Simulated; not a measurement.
# GeCsI3, PBE: a self-consistent calculation at fixed positions

Program: an electronic-structure code (development build), plane waves with its own PAW datasets. The cell is a known structure type with other elements put in, at an estimated volume, with no exact symmetry. It was generated, and needn't be a real material.

## Input

Lengths are in Å, energies in eV and positions fractional. Keys for the starting density, mixing and convergence are left out.

```yaml
crystal:
  lattice:
    - [6.14171987, 0.11644967, 0.04475414]
    - [0.11644967, 6.31447171, -0.05042178]
    - [0.04475414, -0.05042178, 6.17574883]
  atoms:
    - { symbol: Ge, position: [0.057154, 0.979082, 0.012289] }
    - { symbol: Cs, position: [0.496334, 0.529847, 0.482506] }
    - { symbol: I, position: [0.505372, 0.017372, 0.003245] }
    - { symbol: I, position: [0.000689, 0.587798, 0.025996] }
    - { symbol: I, position: [0.100503, 0.977964, 0.482945] }
kpoints:
  mp_grid: { grid: [3, 3, 3], shift: [0.0, 0.0, 0.5] }
magnetization:
  spin_polarized: false
scf:
  occupations: { method: fermi_dirac }
  lower_state_search: "off"
hamiltonian:
  pseudopotentials: { kind: paw }
  xc: pbe
basis:
  ecutwfc: 420
```

## Result

- Free energy: -32508.3083 eV per cell, -6501.6617 eV per atom (its zero depends on the PAW datasets)
- Energy extrapolated to zero smearing: -32508.3082 eV per cell
- Valence electrons: 74
- k-points at the start of the run: 14
- Spin: not polarised

Electrons near each atom are the smooth valence density's integral over a sphere (radii in Å: Ge 1.40, Cs 1.40, I 1.40). The spheres may overlap, only waves up to 11 Å⁻¹ are summed, and the values aren't ionic charges.

| Atom | Electrons |
|---|---|
| Ge 1 | 12.61 |
| Cs 2 | 6.68 |
| I 3 | 15.08 |
| I 4 | 15.15 |
| I 5 | 15.10 |

Long-wave Fourier components of the smooth valence density, as its integral over the cell times exp(-iG·r), in electrons:

| h k l | d, Å | Re | Im |
|---|---|---|---|
| 0 1 0 | 6.311 | 22.8 | 11.1 |
| 0 0 1 | 6.175 | 20.5 | -5.98 |
| 1 0 0 | 6.138 | 17.0 | -12.9 |
| 1 1 0 | 4.485 | 3.57 | -0.82 |
| 0 1 -1 | 4.450 | 3.80 | 4.20 |
| 1 0 1 | 4.386 | 3.78 | 1.01 |
| 0 1 1 | 4.377 | 6.78 | 3.88 |
| 1 0 -1 | 4.321 | 6.05 | 7.40 |
| 1 -1 0 | 4.320 | 0.19 | -20.9 |
| 1 1 -1 | 3.630 | -25.7 | 12.1 |
| 1 1 1 | 3.627 | -25.3 | 11.1 |
| 1 -1 1 | 3.576 | -26.4 | -4.70 |
| 1 -1 -1 | 3.504 | -21.7 | -4.27 |
| 0 2 0 | 3.155 | 37.7 | -7.62 |

This state isn't known to be the ground state.
